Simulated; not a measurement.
# Ge6N8, r2SCAN: a self-consistent calculation at fixed positions

Program: an electronic-structure code (development build), plane waves with its own PAW datasets. The cell matches entry 1534044 of the Crystallography Open Database, at 0.998 times its volume per atom.

## Input

Lengths are in Å, energies in eV and positions fractional. Keys for the starting density, mixing and convergence are left out.

```yaml
crystal:
  lattice:
    - [0.0, 4.151385, 4.151385]
    - [4.151385, 0.0, 4.151385]
    - [4.151385, 4.151385, 0.0]
  atoms:
    - { symbol: Ge, position: [0.625, 0.625, 0.625] }
    - { symbol: Ge, position: [0.125, 0.625, 0.625] }
    - { symbol: Ge, position: [0.625, 0.625, 0.125] }
    - { symbol: Ge, position: [0.625, 0.125, 0.625] }
    - { symbol: Ge, position: [0.0, 0.0, 0.0] }
    - { symbol: Ge, position: [0.25, 0.25, 0.25] }
    - { symbol: "N", position: [0.3832, 0.3832, 0.3832] }
    - { symbol: "N", position: [0.3996, 0.8668, 0.8668] }
    - { symbol: "N", position: [0.3832, 0.3832, 0.8504] }
    - { symbol: "N", position: [0.8668, 0.3996, 0.8668] }
    - { symbol: "N", position: [0.8504, 0.3832, 0.3832] }
    - { symbol: "N", position: [0.8668, 0.8668, 0.8668] }
    - { symbol: "N", position: [0.3832, 0.8504, 0.3832] }
    - { symbol: "N", position: [0.8668, 0.8668, 0.3996] }
kpoints:
  mp_grid: { grid: [4, 4, 4], shift: [0.0, 0.0, 0.0] }
magnetization:
  spin_polarized: false
scf:
  occupations: { method: fermi_dirac }
  lower_state_search: "off"
hamiltonian:
  pseudopotentials: { kind: paw }
  xc: r2scan
basis:
  ecutwfc: 500
```

## Result

- Free energy: -28896.6045 eV per cell, -2064.0432 eV per atom (its zero depends on the PAW datasets)
- Energy extrapolated to zero smearing: -28896.6045 eV per cell
- Valence electrons: 124
- k-points at the start of the run: 8
- Spin: not polarised

Electrons near each atom are the smooth valence density's integral over a sphere (radii in Å: Ge 1.40, N 1.02). The spheres may overlap, only waves up to 11 Å⁻¹ are summed, and the values aren't ionic charges.

| Atom | Electrons |
|---|---|
| Ge 1 | 13.91 |
| Ge 2 | 13.91 |
| Ge 3 | 13.91 |
| Ge 4 | 13.91 |
| Ge 5 | 13.67 |
| Ge 6 | 13.67 |
| N 7 | 5.07 |
| N 8 | 5.07 |
| N 9 | 5.07 |
| N 10 | 5.07 |
| N 11 | 5.07 |
| N 12 | 5.07 |
| N 13 | 5.07 |
| N 14 | 5.07 |

Long-wave Fourier components of the smooth valence density, as its integral over the cell times exp(-iG·r), in electrons:

| h k l | d, Å | Re | Im |
|---|---|---|---|
| 0 0 1 | 4.794 | -6.79 | 6.79 |
| 0 1 0 | 4.794 | -6.79 | 6.79 |
| 1 0 0 | 4.794 | -6.79 | 6.79 |
| 1 1 1 | 4.794 | -6.79 | -6.79 |
| 1 2 1 | 2.936 | 19.0 | 0.00 |
| 2 1 1 | 2.936 | 19.0 | 0.00 |
| 0 1 -1 | 2.936 | 19.0 | 0.00 |
| 1 0 -1 | 2.936 | 19.0 | 0.00 |
| 1 1 2 | 2.936 | 19.0 | 0.00 |
| 1 -1 0 | 2.936 | 19.0 | 0.00 |
| 0 1 2 | 2.503 | 20.4 | 20.4 |
| 0 2 1 | 2.503 | 20.4 | 20.4 |
| 1 0 2 | 2.503 | 20.4 | 20.4 |
| 1 1 -1 | 2.503 | 20.4 | -20.4 |

This state isn't known to be the ground state.
